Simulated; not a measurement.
# B2Fe2O6, a composed functional: a self-consistent calculation at fixed positions

Program: an electronic-structure code (development build), plane waves with its own PAW datasets. The cell is strained, with displaced atoms. It was generated, and needn't be a real material.

## Input

Lengths are in Å, energies in eV and positions fractional. Keys for the starting density, mixing and convergence are left out.

```yaml
crystal:
  lattice:
    - [2.384087, 4.025456, -0.054421]
    - [-2.405585, 4.037869, 0.026478]
    - [-0.077318, -2.704623, 5.097253]
  atoms:
    - { symbol: B, position: [0.26702, 0.273337, 0.773256] }
    - { symbol: B, position: [0.727819, 0.773249, 0.253435] }
    - { symbol: Fe, position: [0.992312, 0.972774, 0.982174] }
    - { symbol: Fe, position: [0.485111, 0.483407, 0.477439] }
    - { symbol: O, position: [0.576072, 0.950766, 0.761305] }
    - { symbol: O, position: [0.258473, 0.547437, 0.758548] }
    - { symbol: O, position: [0.941876, 0.238783, 0.749324] }
    - { symbol: O, position: [0.461947, 0.034057, 0.255024] }
    - { symbol: O, position: [0.74264, 0.448691, 0.257043] }
    - { symbol: O, position: [0.063362, 0.729195, 0.240046] }
kpoints:
  mp_grid: { grid: [5, 5, 4], shift: [0.5, 0.0, 0.5] }
magnetization:
  spin_polarized: false
scf:
  occupations: { method: gaussian, width: 0.0533 }
  lower_state_search: "off"
hamiltonian:
  pseudopotentials: { kind: paw }
  xc: { exchange: { b88: 0.73, rpw86: 0.27 }, correlation: pbe }
basis:
  ecutwfc: 420
```

## Result

- Free energy: -12717.6443 eV per cell, -1271.7644 eV per atom (its zero depends on the PAW datasets)
- Energy extrapolated to zero smearing: -12717.6309 eV per cell
- Valence electrons: 74
- k-points at the start of the run: 50
- Spin: not polarised

Electrons near each atom are the smooth valence density's integral over a sphere (radii in Å: B 1.15, Fe 1.40, O 0.95). The spheres may overlap, only waves up to 11 Å⁻¹ are summed, and the values aren't ionic charges.

| Atom | Electrons |
|---|---|
| B 1 | 4.54 |
| B 2 | 4.90 |
| Fe 3 | 15.85 |
| Fe 4 | 15.63 |
| O 5 | 5.72 |
| O 6 | 5.88 |
| O 7 | 5.66 |
| O 8 | 5.93 |
| O 9 | 5.69 |
| O 10 | 5.71 |

Long-wave Fourier components of the smooth valence density, as its integral over the cell times exp(-iG·r), in electrons:

| h k l | d, Å | Re | Im |
|---|---|---|---|
| 0 0 1 | 5.086 | 0.88 | -0.44 |
| 0 1 0 | 4.009 | -0.32 | 1.17 |
| 1 0 0 | 3.934 | -0.89 | 0.44 |
| 1 1 -1 | 3.904 | 1.05 | 0.69 |
| 1 0 -1 | 3.666 | 19.1 | -2.58 |
| 0 1 -1 | 3.592 | 17.5 | 0.29 |
| 1 1 0 | 3.554 | 18.2 | 6.43 |
| 0 1 1 | 2.837 | 26.8 | 6.45 |
| 1 1 -2 | 2.780 | 25.7 | -1.06 |
| 1 0 1 | 2.751 | 25.4 | 4.21 |
| 0 0 2 | 2.543 | -5.50 | 6.56 |
| 1 0 -2 | 2.488 | 0.79 | 0.69 |
| 1 1 1 | 2.425 | -1.12 | 1.30 |
| 0 1 -2 | 2.424 | -0.22 | 0.93 |

This state isn't known to be the ground state.
